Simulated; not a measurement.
# CaCr2Ge2, PBE: a self-consistent calculation at fixed positions

Program: an electronic-structure code (development build), plane waves with its own PAW datasets. The cell is a known structure type with other elements put in, at an estimated volume. It was generated, and needn't be a real material.

## Input

Lengths are in Å, energies in eV and positions fractional. Keys for the starting density, mixing and convergence are left out.

```yaml
crystal:
  lattice:
    - [4.140664, 0.0, 0.0]
    - [-2.070332, 3.585925, 0.0]
    - [0.0, 0.0, 7.116143]
  atoms:
    - { symbol: Ca, position: [0.0, 0.0, 0.0] }
    - { symbol: Cr, position: [0.3333, 0.6667, 0.6293] }
    - { symbol: Cr, position: [0.6667, 0.3333, 0.3707] }
    - { symbol: Ge, position: [0.3333, 0.6667, 0.26217] }
    - { symbol: Ge, position: [0.6667, 0.3333, 0.73783] }
kpoints:
  mp_grid: { grid: [5, 5, 3], shift: [0.0, 0.0, 0.0] }
magnetization:
  spin_polarized: false
scf:
  occupations: { method: gaussian, width: 0.0614 }
  lower_state_search: "off"
hamiltonian:
  pseudopotentials: { kind: paw }
  xc: pbe
basis:
  ecutwfc: 420
```

## Result

- Free energy: -17160.9504 eV per cell, -3432.1901 eV per atom (its zero depends on the PAW datasets)
- Energy extrapolated to zero smearing: -17160.9441 eV per cell
- Valence electrons: 66
- k-points at the start of the run: 24
- Spin: not polarised

Electrons near each atom are the smooth valence density's integral over a sphere (radii in Å: Ca 1.40, Cr 1.40, Ge 1.40). The spheres may overlap, only waves up to 11 Å⁻¹ are summed, and the values aren't ionic charges.

| Atom | Electrons |
|---|---|
| Ca 1 | 8.47 |
| Cr 2 | 13.23 |
| Cr 3 | 13.23 |
| Ge 4 | 13.13 |
| Ge 5 | 13.13 |

Long-wave Fourier components of the smooth valence density, as its integral over the cell times exp(-iG·r), in electrons:

| h k l | d, Å | Re | Im |
|---|---|---|---|
| 0 0 1 | 7.116 | -11.0 | 0.00 |
| 0 1 0 | 3.586 | -14.6 | 0.00 |
| 1 0 0 | 3.586 | -14.6 | 0.00 |
| 1 -1 0 | 3.586 | -14.6 | 0.00 |
| 0 0 2 | 3.558 | -15.7 | 0.00 |
| 0 1 1 | 3.202 | 18.4 | 0.00 |
| 0 1 -1 | 3.202 | 8.23 | 0.00 |
| 1 0 1 | 3.202 | 8.23 | 0.00 |
| 1 0 -1 | 3.202 | 18.4 | 0.00 |
| 1 -1 1 | 3.202 | 18.4 | 0.00 |
| 1 -1 -1 | 3.202 | 8.24 | 0.00 |
| 0 1 2 | 2.526 | 25.6 | 0.00 |
| 0 1 -2 | 2.526 | 2.01 | 0.00 |
| 1 0 2 | 2.526 | 2.01 | 0.00 |

This state isn't known to be the ground state.
